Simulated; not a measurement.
# MgKS2O8, PBE: a self-consistent calculation at fixed positions

Program: an electronic-structure code (development build), plane waves with its own PAW datasets. The cell is a known structure type with other elements put in, then strained and with its atoms displaced. It was generated, and needn't be a real material.

## Input

Lengths are in Å, energies in eV and positions fractional. Keys for the starting density, mixing and convergence are left out.

```yaml
crystal:
  lattice:
    - [4.22325, 2.560018, 0.05647]
    - [4.286257, -2.659695, -0.018569]
    - [0.665848, -0.122515, -8.055496]
  atoms:
    - { symbol: Mg, position: [0.001516, 0.998595, 0.988873] }
    - { symbol: K, position: [0.017091, 0.993758, 0.498447] }
    - { symbol: S, position: [0.377448, 0.391674, 0.793023] }
    - { symbol: S, position: [0.613505, 0.625561, 0.198663] }
    - { symbol: O, position: [0.243398, 0.232451, 0.932521] }
    - { symbol: O, position: [0.769526, 0.749205, 0.058609] }
    - { symbol: O, position: [0.333636, 0.315626, 0.633921] }
    - { symbol: O, position: [0.684859, 0.682845, 0.369604] }
    - { symbol: O, position: [0.705654, 0.232475, 0.823859] }
    - { symbol: O, position: [0.755161, 0.306623, 0.184703] }
    - { symbol: O, position: [0.288385, 0.769688, 0.16414] }
    - { symbol: O, position: [0.256159, 0.721453, 0.818261] }
kpoints:
  mp_grid: { grid: [4, 4, 3], shift: [0.5, 0.5, 0.5] }
magnetization:
  spin_polarized: false
scf:
  occupations: { method: fermi_dirac }
  lower_state_search: "off"
hamiltonian:
  pseudopotentials: { kind: paw }
  xc: pbe
basis:
  ecutwfc: 420
```

## Result

- Free energy: -9804.6806 eV per cell, -817.0567 eV per atom (its zero depends on the PAW datasets)
- Energy extrapolated to zero smearing: -9804.5633 eV per cell
- Valence electrons: 79
- k-points at the start of the run: 24
- Spin: not polarised

Electrons near each atom are the smooth valence density's integral over a sphere (radii in Å: Mg 1.40, K 1.40, S 1.32, O 0.95). The spheres may overlap, only waves up to 11 Å⁻¹ are summed, and the values aren't ionic charges.

| Atom | Electrons |
|---|---|
| Mg 1 | 9.83 |
| K 2 | 7.79 |
| S 3 | 9.69 |
| S 4 | 9.73 |
| O 5 | 5.72 |
| O 6 | 5.76 |
| O 7 | 5.96 |
| O 8 | 5.80 |
| O 9 | 5.99 |
| O 10 | 5.97 |
| O 11 | 5.98 |
| O 12 | 5.89 |

Long-wave Fourier components of the smooth valence density, as its integral over the cell times exp(-iG·r), in electrons:

| h k l | d, Å | Re | Im |
|---|---|---|---|
| 0 0 1 | 8.056 | 17.4 | 1.19 |
| 0 1 0 | 4.487 | 3.96 | 0.86 |
| 1 0 0 | 4.402 | 2.61 | -0.73 |
| 1 1 0 | 4.241 | 17.8 | -1.42 |
| 0 1 1 | 4.034 | 18.1 | 1.86 |
| 0 0 2 | 4.028 | 2.40 | 1.09 |
| 1 0 1 | 3.889 | 18.3 | -0.50 |
| 1 1 1 | 3.879 | -11.6 | 0.46 |
| 1 0 -1 | 3.837 | -12.3 | 0.58 |
| 0 1 -1 | 3.815 | -11.6 | -0.66 |
| 1 1 -1 | 3.639 | 21.6 | -1.62 |
| 0 1 2 | 3.100 | 17.8 | 3.34 |
| 1 1 2 | 3.041 | -3.41 | 0.15 |
| 1 0 2 | 2.995 | 16.1 | 0.60 |

This state isn't known to be the ground state.
